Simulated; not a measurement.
# La2Ni2O6, r2SCAN: a self-consistent calculation at fixed positions

Program: an electronic-structure code (development build), plane waves with its own PAW datasets. The cell is disordered. It was generated, and needn't be a real material.

## Input

Lengths are in Å, energies in eV and positions fractional. Keys for the starting density, mixing and convergence are left out.

```yaml
crystal:
  lattice:
    - [4.715518, 1.168908, 0.40419]
    - [-0.881087, 5.788386, -0.833488]
    - [0.392459, 0.887877, 4.454365]
  atoms:
    - { symbol: La, position: [0.757932, 0.712109, 0.587141] }
    - { symbol: La, position: [0.540558, 0.236418, 0.365813] }
    - { symbol: Ni, position: [0.182495, 0.746872, 0.934198] }
    - { symbol: Ni, position: [0.005637, 0.277182, 0.780211] }
    - { symbol: O, position: [0.816817, 0.997822, 0.951409] }
    - { symbol: O, position: [0.32708, 0.633952, 0.299085] }
    - { symbol: O, position: [0.141684, 0.983518, 0.401649] }
    - { symbol: O, position: [0.406427, 0.443634, 0.914556] }
    - { symbol: O, position: [0.555274, 0.824903, 0.128086] }
    - { symbol: O, position: [0.989085, 0.46512, 0.149829] }
kpoints:
  mp_grid: { grid: [4, 3, 4], shift: [0.0, 0.5, 0.5] }
magnetization:
  spin_polarized: false
scf:
  occupations: { method: gaussian, width: 0.0138 }
  lower_state_search: "off"
hamiltonian:
  pseudopotentials: { kind: paw }
  xc: r2scan
basis:
  ecutwfc: 500
```

## Result

- Free energy: -27625.0415 eV per cell, -2762.5041 eV per atom (its zero depends on the PAW datasets)
- Energy extrapolated to zero smearing: -27625.0410 eV per cell
- Valence electrons: 94
- k-points at the start of the run: 24
- Spin: not polarised

Electrons near each atom are the smooth valence density's integral over a sphere (radii in Å: La 1.40, Ni 1.38, O 0.95). The spheres may overlap, only waves up to 11 Å⁻¹ are summed, and the values aren't ionic charges.

| Atom | Electrons |
|---|---|
| La 1 | 8.24 |
| La 2 | 8.17 |
| Ni 3 | 17.57 |
| Ni 4 | 17.46 |
| O 5 | 5.63 |
| O 6 | 5.56 |
| O 7 | 5.50 |
| O 8 | 5.57 |
| O 9 | 5.56 |
| O 10 | 5.59 |

Long-wave Fourier components of the smooth valence density, as the integral over the cell of the density times exp(-iG·r), in electrons:

| h k l | d, Å | Re | Im |
|---|---|---|---|
| 0 1 0 | 5.894 | -5.13 | 6.60 |
| 1 0 0 | 4.753 | 15.1 | -11.1 |
| 0 0 1 | 4.455 | 17.6 | 8.19 |
| 1 1 0 | 3.837 | 10.8 | -2.35 |
| 1 0 1 | 3.653 | 6.92 | 9.04 |
| 0 1 1 | 3.596 | 4.93 | 7.19 |
| 1 -1 0 | 3.576 | -9.54 | 13.7 |
| 0 1 -1 | 3.514 | -12.1 | 11.0 |
| 1 1 1 | 3.215 | 16.6 | 8.73 |
| 1 -1 1 | 3.005 | -22.8 | 14.1 |
| 1 0 -1 | 2.957 | 6.78 | -24.9 |
| 0 2 0 | 2.947 | -20.3 | 6.48 |
| 1 1 -1 | 2.674 | 1.78 | 5.15 |
| 1 -1 -1 | 2.613 | -3.13 | 7.29 |

This state isn't known to be the ground state. Spin polarisation was switched off, and a magnetic state may lie much lower.
